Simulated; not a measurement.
# Te2Mg, r2SCAN: a self-consistent calculation at fixed positions

Program: an electronic-structure code (development build), plane waves with its own PAW datasets. The cell is a known structure type with other elements put in, at an estimated volume. It was generated, and needn't be a real material.

## Input

Lengths are in Å, energies in eV and positions fractional. Keys for the starting density, mixing and convergence are left out.

```yaml
crystal:
  lattice:
    - [1.98214, 3.433165, 0.0]
    - [-1.98214, 3.433165, 0.0]
    - [0.0, 0.0, 5.438718]
  atoms:
    - { symbol: Te, position: [0.3333, 0.3334, 0.25] }
    - { symbol: Te, position: [0.6667, 0.6666, 0.75] }
    - { symbol: Mg, position: [0.0, 0.0, 0.0] }
kpoints:
  mp_grid: { grid: [5, 5, 4], shift: [0.0, 0.0, 0.0] }
magnetization:
  spin_polarized: false
scf:
  occupations: { method: fermi_dirac, width: 0.0242 }
  lower_state_search: "off"
hamiltonian:
  pseudopotentials: { kind: paw }
  xc: r2scan
basis:
  ecutwfc: 500
```

## Result

- Free energy: -15916.2309 eV per cell, -5305.4103 eV per atom (its zero depends on the PAW datasets)
- Energy extrapolated to zero smearing: -15916.2273 eV per cell
- Valence electrons: 42
- k-points at the start of the run: 33
- Spin: not polarised

Electrons near each atom are the smooth valence density's integral over a sphere (radii in Å: Te 1.40, Mg 1.40). The spheres may overlap, only waves up to 11 Å⁻¹ are summed, and the values aren't ionic charges.

| Atom | Electrons |
|---|---|
| Te 1 | 14.19 |
| Te 2 | 14.19 |
| Mg 3 | 9.38 |

Long-wave Fourier components of the smooth valence density, as the integral over the cell of the density times exp(-iG·r), in electrons:

| h k l | d, Å | Re | Im |
|---|---|---|---|
| 0 0 1 | 5.439 | 8.69 | 0.00 |
| 0 1 0 | 3.433 | -2.94 | 0.00 |
| 1 0 0 | 3.433 | -2.93 | 0.00 |
| 1 1 0 | 3.433 | -2.93 | 0.00 |
| 0 1 1 | 2.903 | -8.84 | 0.00 |
| 0 1 -1 | 2.903 | 22.7 | 0.00 |
| 1 0 1 | 2.903 | -8.84 | 0.00 |
| 1 0 -1 | 2.903 | 22.7 | 0.00 |
| 1 1 1 | 2.903 | 22.7 | 0.00 |
| 1 1 -1 | 2.903 | -8.84 | 0.00 |
| 0 0 2 | 2.719 | -10.4 | 0.00 |
| 0 1 2 | 2.132 | 12.4 | 0.00 |
| 0 1 -2 | 2.132 | 12.5 | 0.00 |
| 1 1 2 | 2.132 | 12.5 | 0.00 |

This state isn't known to be the ground state.
